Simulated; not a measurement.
# Ag6Se4Rb2, a composed functional: a self-consistent calculation at fixed positions

Program: an electronic-structure code (development build), plane waves with its own PAW datasets. The cell is a slab in vacuum. It was generated, and needn't be a real material.

## Input

Lengths are in Å, energies in eV and positions fractional. Keys for the starting density, mixing and convergence are left out.

```yaml
crystal:
  lattice:
    - [9.917885, 0.0, 0.0]
    - [-3.595408, -8.349429, 0.0]
    - [0.0, 0.0, 20.0360182]
  atoms:
    - { symbol: Ag, position: [0.538494, 0.678435, 0.43415277] }
    - { symbol: Ag, position: [0.256563, 0.112519, 0.57576401] }
    - { symbol: Se, position: [0.650145, 0.664416, 0.56018701] }
    - { symbol: Se, position: [0.140941, 0.113308, 0.45765955] }
    - { symbol: Ag, position: [0.258902, 0.42341, 0.50505166] }
    - { symbol: Ag, position: [0.534455, 0.348688, 0.50892298] }
    - { symbol: Ag, position: [0.407779, 0.759987, 0.57486652] }
    - { symbol: Ag, position: [0.353761, 0.966722, 0.46065889] }
    - { symbol: Se, position: [0.300361, 0.693841, 0.4280994] }
    - { symbol: Se, position: [0.633132, 0.285851, 0.42423599] }
    - { symbol: Rb, position: [0.836512, 0.107047, 0.53401632] }
    - { symbol: Rb, position: [0.962971, 0.68798, 0.50079024] }
kpoints:
  mp_grid: { grid: [2, 2, 1], shift: [0.0, 0.0, 0.0] }
magnetization:
  spin_polarized: false
scf:
  occupations: { method: fermi_dirac }
  lower_state_search: "off"
hamiltonian:
  pseudopotentials: { kind: paw }
  xc: { exchange: { rpbe: 0.79, rpw86: 0.21 }, correlation: pbe }
efield:
  axis: 3
  dipole_correction: true
  amplitude: 0.166
basis:
  ecutwfc: 420
```

## Result

- Free energy: -74123.4560 eV per cell, -6176.9547 eV per atom (its zero depends on the PAW datasets)
- Energy extrapolated to zero smearing: -74123.3774 eV per cell
- Valence electrons: 196
- k-points at the start of the run: 4
- Spin: not polarised

Electrons near each atom are the smooth valence density's integral over a sphere (radii in Å: Ag 1.40, Se 1.40, Rb 1.40). The spheres may overlap, only waves up to 11 Å⁻¹ are summed, and the values aren't ionic charges.

| Atom | Electrons |
|---|---|
| Ag 1 | 17.97 |
| Ag 2 | 17.88 |
| Se 3 | 14.86 |
| Se 4 | 14.86 |
| Ag 5 | 17.87 |
| Ag 6 | 18.23 |
| Ag 7 | 17.82 |
| Ag 8 | 17.96 |
| Se 9 | 15.04 |
| Se 10 | 15.15 |
| Rb 11 | 7.44 |
| Rb 12 | 7.45 |

Long-wave Fourier components of the smooth valence density, as its integral over the cell times exp(-iG·r), in electrons:

| h k l | d, Å | Re | Im |
|---|---|---|---|
| 0 0 1 | 20.036 | -182 | -4.23 |
| 0 0 2 | 10.018 | 145 | 8.02 |
| 1 0 0 | 9.109 | -65.7 | -46.0 |
| 0 1 0 | 8.349 | -3.66 | 8.07 |
| 1 0 1 | 8.292 | 60.7 | 46.1 |
| 1 0 -1 | 8.292 | 58.8 | 39.7 |
| 1 -1 0 | 7.907 | 21.5 | -3.04 |
| 0 1 1 | 7.707 | 2.61 | -2.05 |
| 0 1 -1 | 7.707 | 5.72 | -9.28 |
| 1 -1 1 | 7.355 | -22.6 | 13.8 |
| 1 -1 -1 | 7.355 | -20.0 | -6.78 |
| 1 0 2 | 6.740 | -43.8 | -40.2 |
| 1 0 -2 | 6.740 | -43.5 | -28.9 |
| 0 0 3 | 6.679 | -93.0 | -11.0 |

This state isn't known to be the ground state.
